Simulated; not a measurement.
# Sn2I8, LDA: a self-consistent calculation at fixed positions

Program: an electronic-structure code (development build), plane waves with its own PAW datasets. The cell is a slab in vacuum. It was generated, and needn't be a real material.

## Input

Lengths are in Å, energies in eV and positions fractional. Keys for the starting density, mixing and convergence are left out.

```yaml
crystal:
  lattice:
    - [5.893427, 0.0, 0.0]
    - [-0.036607, -5.859403, 0.0]
    - [0.0, 0.0, 19.469387]
  atoms:
    - { symbol: Sn, position: [0.016147, 0.966186, 0.159986] }
    - { symbol: Sn, position: [0.016997, 0.989708, 0.469495] }
    - { symbol: I, position: [0.21131, 0.252573, 0.254449] }
    - { symbol: I, position: [0.292905, 0.212774, 0.520133] }
    - { symbol: I, position: [0.754557, 0.221167, 0.065886] }
    - { symbol: I, position: [0.75889, 0.202118, 0.395511] }
    - { symbol: I, position: [0.234015, 0.743195, 0.065356] }
    - { symbol: I, position: [0.294296, 0.74547, 0.396481] }
    - { symbol: I, position: [0.71647, 0.761048, 0.221381] }
    - { symbol: I, position: [0.750118, 0.709305, 0.528177] }
kpoints:
  mp_grid: { grid: [3, 3, 1], shift: [0.5, 0.5, 0.0] }
magnetization:
  spin_polarized: false
scf:
  occupations: { method: fermi_dirac }
  lower_state_search: "off"
hamiltonian:
  pseudopotentials: { kind: paw }
  xc: lda
basis:
  ecutwfc: 420
```

## Result

- Free energy: -70605.4432 eV per cell, -7060.5443 eV per atom (its zero depends on the PAW datasets)
- Energy extrapolated to zero smearing: -70605.4419 eV per cell
- Valence electrons: 164
- k-points at the start of the run: 5
- Spin: not polarised

Electrons near each atom are the smooth valence density's integral over a sphere (radii in Å: Sn 1.40, I 1.40). The spheres may overlap, only waves up to 11 Å⁻¹ are summed, and the values aren't ionic charges.

| Atom | Electrons |
|---|---|
| Sn 1 | 12.38 |
| Sn 2 | 12.82 |
| I 3 | 15.05 |
| I 4 | 15.31 |
| I 5 | 15.06 |
| I 6 | 15.21 |
| I 7 | 15.09 |
| I 8 | 15.15 |
| I 9 | 15.17 |
| I 10 | 15.16 |

Long-wave Fourier components of the smooth valence density, as its integral over the cell times exp(-iG·r), in electrons:

| h k l | d, Å | Re | Im |
|---|---|---|---|
| 0 0 1 | 19.469 | -32.5 | -76.2 |
| 0 0 2 | 9.735 | 36.2 | -13.8 |
| 0 0 3 | 6.490 | -34.1 | -23.3 |
| 1 0 0 | 5.893 | 18.7 | -1.08 |
| 0 1 0 | 5.859 | 29.5 | 3.96 |
| 1 0 1 | 5.641 | 0.58 | -8.82 |
| 1 0 -1 | 5.641 | 3.82 | 14.6 |
| 0 1 1 | 5.611 | -4.49 | -12.6 |
| 0 1 -1 | 5.611 | -7.56 | 19.0 |
| 1 0 2 | 5.041 | 7.84 | -7.65 |
| 1 0 -2 | 5.041 | -4.25 | 8.01 |
| 0 1 2 | 5.020 | 15.2 | -2.60 |
| 0 1 -2 | 5.020 | -1.16 | 3.98 |
| 0 0 4 | 4.867 | 21.2 | -5.46 |

This state isn't known to be the ground state.
